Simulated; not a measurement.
# IrCl2, r2SCAN: a self-consistent calculation at fixed positions

Program: an electronic-structure code (development build), plane waves with its own PAW datasets. The system is an isolated atom, molecule or cluster in a periodic box.

## Input

Lengths are in Å, energies in eV and positions fractional. Keys for the starting density, mixing and convergence are left out.

```yaml
crystal:
  lattice:
    - [12.394652, 0.0, 0.0]
    - [0.0, 11.577795, 0.0]
    - [0.0, 0.0, 15.462532]
  atoms:
    - { symbol: Ir, position: [0.509138878, 0.488493074, 0.506720849], spin: 1 }
    - { symbol: Cl, position: [0.550410498, 0.481309722, 0.639612352] }
    - { symbol: Cl, position: [0.449589502, 0.518690278, 0.360387648] }
kpoints:
  mp_grid: { grid: [1, 1, 1], shift: [0.0, 0.0, 0.0] }
magnetization:
  spin_polarized: true
scf:
  occupations: { method: fermi_dirac, width: 0.0467 }
hamiltonian:
  pseudopotentials: { kind: paw }
  xc: r2scan
basis:
  ecutwfc: 500
```

## Result

- Free energy: -14113.7609 eV per cell, -4704.5870 eV per atom (its zero depends on the PAW datasets)
- Energy extrapolated to zero smearing: -14113.7609 eV per cell
- Valence electrons: 31
- k-points at the start of the run: 1
- Spin: collinear
- Total spin moment of the cell: about 3.0 μB

Electrons near each atom are the smooth valence density's integral over a sphere (radii in Å: Ir 1.40, Cl 1.28). The spheres may overlap, only waves up to 11 Å⁻¹ are summed, and the values aren't ionic charges. The spin moments are the program's own, from other spheres that don't overlap.

| Atom | Electrons | Spin moment, μB |
|---|---|---|
| Ir 1 | 15.55 | 1.69 |
| Cl 2 | 6.32 | 0.22 |
| Cl 3 | 6.13 | 0.18 |

Long-wave Fourier components of the smooth valence density, as its integral over the cell times exp(-iG·r), in electrons:

| h k l | d, Å | Re | Im |
|---|---|---|---|
| 0 0 1 | 15.463 | -25.2 | 0.60 |
| 1 0 0 | 12.395 | -29.1 | 0.89 |
| 0 1 0 | 11.578 | -29.5 | -1.15 |
| 1 0 1 | 9.671 | 20.6 | -1.48 |
| 1 0 -1 | 9.671 | 27.0 | -0.29 |
| 0 1 1 | 9.268 | 25.3 | 0.54 |
| 0 1 -1 | 9.268 | 22.8 | 1.71 |
| 1 1 0 | 8.461 | 28.2 | 0.25 |
| 1 -1 0 | 8.461 | 27.2 | -1.97 |
| 0 0 2 | 7.731 | 13.0 | -1.21 |
| 1 1 1 | 7.422 | -21.2 | 0.34 |
| 1 1 -1 | 7.422 | -25.0 | -0.81 |
| 1 -1 1 | 7.422 | -18.2 | 2.51 |
| 1 -1 -1 | 7.422 | -26.5 | 1.36 |

This state isn't known to be the ground state.
